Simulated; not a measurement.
# Sc4Al4Ag, revPBE0: a self-consistent calculation at fixed positions

Program: an electronic-structure code (development build), plane waves with its own PAW datasets. The system is an isolated atom, molecule or cluster in a periodic box.

## Input

Lengths are in Å, energies in eV and positions fractional. Keys for the starting density, mixing and convergence are left out.

```yaml
crystal:
  lattice:
    - [10.189253, 0.0, 0.0]
    - [0.0, 10.189253, 0.0]
    - [0.0, 0.0, 10.189253]
  atoms:
    - { symbol: Sc, position: [0.656383149, 0.343616851, 0.343616851] }
    - { symbol: Sc, position: [0.343616851, 0.656383149, 0.343616851] }
    - { symbol: Sc, position: [0.343616851, 0.343616851, 0.656383149] }
    - { symbol: Al, position: [0.343616851, 0.343616851, 0.343616851] }
    - { symbol: Ag, position: [0.5, 0.5, 0.5] }
    - { symbol: Sc, position: [0.656383149, 0.656383149, 0.656383149] }
    - { symbol: Al, position: [0.656383149, 0.656383149, 0.343616851] }
    - { symbol: Al, position: [0.656383149, 0.343616851, 0.656383149] }
    - { symbol: Al, position: [0.343616851, 0.656383149, 0.656383149] }
kpoints:
  mp_grid: { grid: [1, 1, 1], shift: [0, 0, 0] }
magnetization:
  spin_polarized: false
scf:
  occupations: { method: fermi_dirac }
hamiltonian:
  pseudopotentials: { kind: paw }
  xc: revpbe0
basis:
  ecutwfc: 420
```

## Result

- Free energy: -18293.3514 eV per cell, -2032.5946 eV per atom (its zero depends on the PAW datasets)
- Valence electrons: 75
- Spin: not polarised

Electrons near each atom are the smooth valence density's integral over a sphere (radii in Å: Sc 1.40, Al 1.40, Ag 1.40). The spheres may overlap, only waves up to 11 Å⁻¹ are summed, and the values aren't ionic charges.

| Atom | Electrons |
|---|---|
| Sc 1 | 9.21 |
| Sc 2 | 9.19 |
| Sc 3 | 9.21 |
| Al 4 | 1.69 |
| Ag 5 | 18.36 |
| Sc 6 | 9.21 |
| Al 7 | 1.69 |
| Al 8 | 1.69 |
| Al 9 | 1.69 |

Long-wave Fourier components of the smooth valence density, as its integral over the cell times exp(-iG·r), in electrons:

| h k l | d, Å | Re | Im |
|---|---|---|---|
| 0 0 1 | 10.189 | -47.2 | 0.00 |
| 0 1 0 | 10.189 | -47.2 | 0.00 |
| 1 0 0 | 10.189 | -47.2 | 0.00 |
| 0 1 1 | 7.205 | 32.4 | 0.00 |
| 0 1 -1 | 7.205 | 32.4 | 0.02 |
| 1 0 1 | 7.205 | 32.4 | -0.02 |
| 1 0 -1 | 7.205 | 32.4 | 0.00 |
| 1 1 0 | 7.205 | 32.4 | 0.00 |
| 1 -1 0 | 7.205 | 32.4 | -0.02 |
| 1 1 1 | 5.883 | -24.4 | -15.2 |
| 1 1 -1 | 5.883 | -24.4 | 15.2 |
| 1 -1 1 | 5.883 | -24.5 | 15.4 |
| 1 -1 -1 | 5.883 | -24.4 | -15.2 |
| 0 0 2 | 5.095 | 1.77 | 0.01 |

This state isn't known to be the ground state.
